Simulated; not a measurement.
# Ru2S4, r2SCAN with spin-orbit coupling: a self-consistent calculation at fixed positions

Program: an electronic-structure code (development build), plane waves with its own PAW datasets. The cell is a known structure type with other elements put in, at an estimated volume. It was generated, and needn't be a real material.

## Input

Lengths are in Å, energies in eV and positions fractional. Keys for the starting density, mixing and convergence are left out.

```yaml
crystal:
  lattice:
    - [3.177059, 0.0, 0.0]
    - [0.0, 5.502151, 0.0]
    - [0.0, 0.0, 5.076619]
  atoms:
    - { symbol: Ru, position: [0.0, 0.0, 0.0], spin: 2, spin_axis: [0.0, 0.0, 1.0] }
    - { symbol: Ru, position: [0.5, 0.5, 0.5], spin: 2, spin_axis: [0.0, 0.0, 1.0] }
    - { symbol: S, position: [0.0, 0.351, 0.242] }
    - { symbol: S, position: [0.5, 0.149, 0.742] }
    - { symbol: S, position: [0.0, 0.649, 0.758] }
    - { symbol: S, position: [0.5, 0.851, 0.258] }
kpoints:
  mp_grid: { grid: [6, 3, 4], shift: [0.0, 0.0, 0.5] }
magnetization:
  noncollinear: true
  spin_orbit: true
scf:
  occupations: { method: fermi_dirac }
hamiltonian:
  pseudopotentials: { kind: paw_fr }
  xc: r2scan
basis:
  ecutwfc: 500
```

## Result

- Free energy: -15391.9990 eV per cell, -2565.3332 eV per atom (its zero depends on the PAW datasets)
- Energy extrapolated to zero smearing: -15391.9504 eV per cell
- Valence electrons: 56
- k-points at the start of the run: 16
- Spin: spinor wavefunctions, with every site's spin moment under 0.01 μB

Electrons near each atom are the smooth valence density's integral over a sphere (radii in Å: Ru 1.40, S 1.32). The spheres may overlap, only waves up to 11 Å⁻¹ are summed, and the values aren't ionic charges.

| Atom | Electrons |
|---|---|
| Ru 1 | 16.04 |
| Ru 2 | 16.04 |
| S 3 | 5.74 |
| S 4 | 5.74 |
| S 5 | 5.74 |
| S 6 | 5.74 |

Long-wave Fourier components of the smooth valence density, as its integral over the cell times exp(-iG·r), in electrons:

| h k l | d, Å | Re | Im |
|---|---|---|---|
| 0 1 1 | 3.731 | 22.3 | 0.00 |
| 0 1 -1 | 3.731 | 22.3 | 0.00 |
| 1 1 0 | 2.751 | 12.5 | 0.00 |
| 1 -1 0 | 2.751 | 12.5 | 0.00 |
| 0 2 0 | 2.751 | 15.2 | 0.00 |
| 1 0 1 | 2.693 | 17.8 | 0.00 |
| 1 0 -1 | 2.693 | 17.8 | 0.00 |
| 0 0 2 | 2.538 | 8.93 | 0.00 |
| 1 1 1 | 2.419 | -5.17 | 0.00 |
| 1 1 -1 | 2.419 | 5.17 | 0.00 |
| 1 -1 1 | 2.419 | 5.17 | 0.00 |
| 1 -1 -1 | 2.419 | -5.17 | 0.00 |
| 0 2 1 | 2.419 | 6.22 | 0.00 |
| 0 2 -1 | 2.419 | -6.22 | 0.00 |

This state isn't known to be the ground state.
